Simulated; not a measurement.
# Mg4Li4N4, r2SCAN: a self-consistent calculation at fixed positions

Program: an electronic-structure code (development build), plane waves with its own PAW datasets. The cell is strained, with displaced atoms. It was generated, and needn't be a real material.

## Input

Lengths are in Å, energies in eV and positions fractional. Keys for the starting density, mixing and convergence are left out.

```yaml
crystal:
  lattice:
    - [6.998569, 0.006997, 0.19493]
    - [0.003428, 3.479881, 0.014321]
    - [0.136539, 0.020477, 4.878513]
  atoms:
    - { symbol: Mg, position: [0.14649, 0.239469, 0.006222] }
    - { symbol: Mg, position: [0.353723, 0.765385, 0.534018] }
    - { symbol: Mg, position: [0.635534, 0.265253, 0.477763] }
    - { symbol: Mg, position: [0.843904, 0.756187, 0.983323] }
    - { symbol: Li, position: [0.095758, 0.263404, 0.550486] }
    - { symbol: Li, position: [0.390578, 0.754019, 0.033762] }
    - { symbol: Li, position: [0.597312, 0.282536, 0.969107] }
    - { symbol: Li, position: [0.90636, 0.727469, 0.473093] }
    - { symbol: "N", position: [0.367067, 0.264141, 0.281151] }
    - { symbol: "N", position: [0.11695, 0.736996, 0.770475] }
    - { symbol: "N", position: [0.877316, 0.268276, 0.224035] }
    - { symbol: "N", position: [0.624987, 0.769572, 0.711882] }
kpoints:
  mp_grid: { grid: [3, 5, 4], shift: [0.0, 0.0, 0.5] }
magnetization:
  spin_polarized: false
scf:
  occupations: { method: fermi_dirac }
  lower_state_search: "off"
hamiltonian:
  pseudopotentials: { kind: paw }
  xc: r2scan
basis:
  ecutwfc: 500
```

## Result

- Free energy: -10074.1413 eV per cell, -839.5118 eV per atom (its zero depends on the PAW datasets)
- Energy extrapolated to zero smearing: -10074.1413 eV per cell
- Valence electrons: 72
- k-points at the start of the run: 30
- Spin: not polarised

Electrons near each atom are the smooth valence density's integral over a sphere (radii in Å: Mg 1.40, Li 1.40, N 1.02). The spheres may overlap, only waves up to 11 Å⁻¹ are summed, and the values aren't ionic charges.

| Atom | Electrons |
|---|---|
| Mg 1 | 9.70 |
| Mg 2 | 9.83 |
| Mg 3 | 9.79 |
| Mg 4 | 9.69 |
| Li 5 | 3.56 |
| Li 6 | 3.41 |
| Li 7 | 3.41 |
| Li 8 | 3.47 |
| N 9 | 4.92 |
| N 10 | 4.99 |
| N 11 | 4.93 |
| N 12 | 4.94 |

Long-wave Fourier components of the smooth valence density, as the integral over the cell of the density times exp(-iG·r), in electrons:

| h k l | d, Å | Re | Im |
|---|---|---|---|
| 1 0 0 | 6.990 | -0.36 | -0.29 |
| 0 0 1 | 4.873 | -0.39 | 1.41 |
| 1 0 1 | 4.106 | 15.6 | 0.62 |
| 1 0 -1 | 3.897 | 13.3 | 0.14 |
| 2 0 0 | 3.495 | -5.17 | -0.45 |
| 0 1 0 | 3.480 | -0.69 | 0.06 |
| 1 1 0 | 3.117 | -0.96 | -0.98 |
| 1 -1 0 | 3.113 | 0.47 | -1.12 |
| 2 0 1 | 2.918 | 10.2 | 0.55 |
| 0 1 1 | 2.843 | -14.7 | 0.76 |
| 0 1 -1 | 2.821 | 15.9 | -1.20 |
| 2 0 -1 | 2.768 | -13.4 | 0.03 |
| 1 1 1 | 2.665 | -14.4 | -0.66 |
| 1 -1 1 | 2.644 | 15.2 | 0.84 |

This state isn't known to be the ground state.
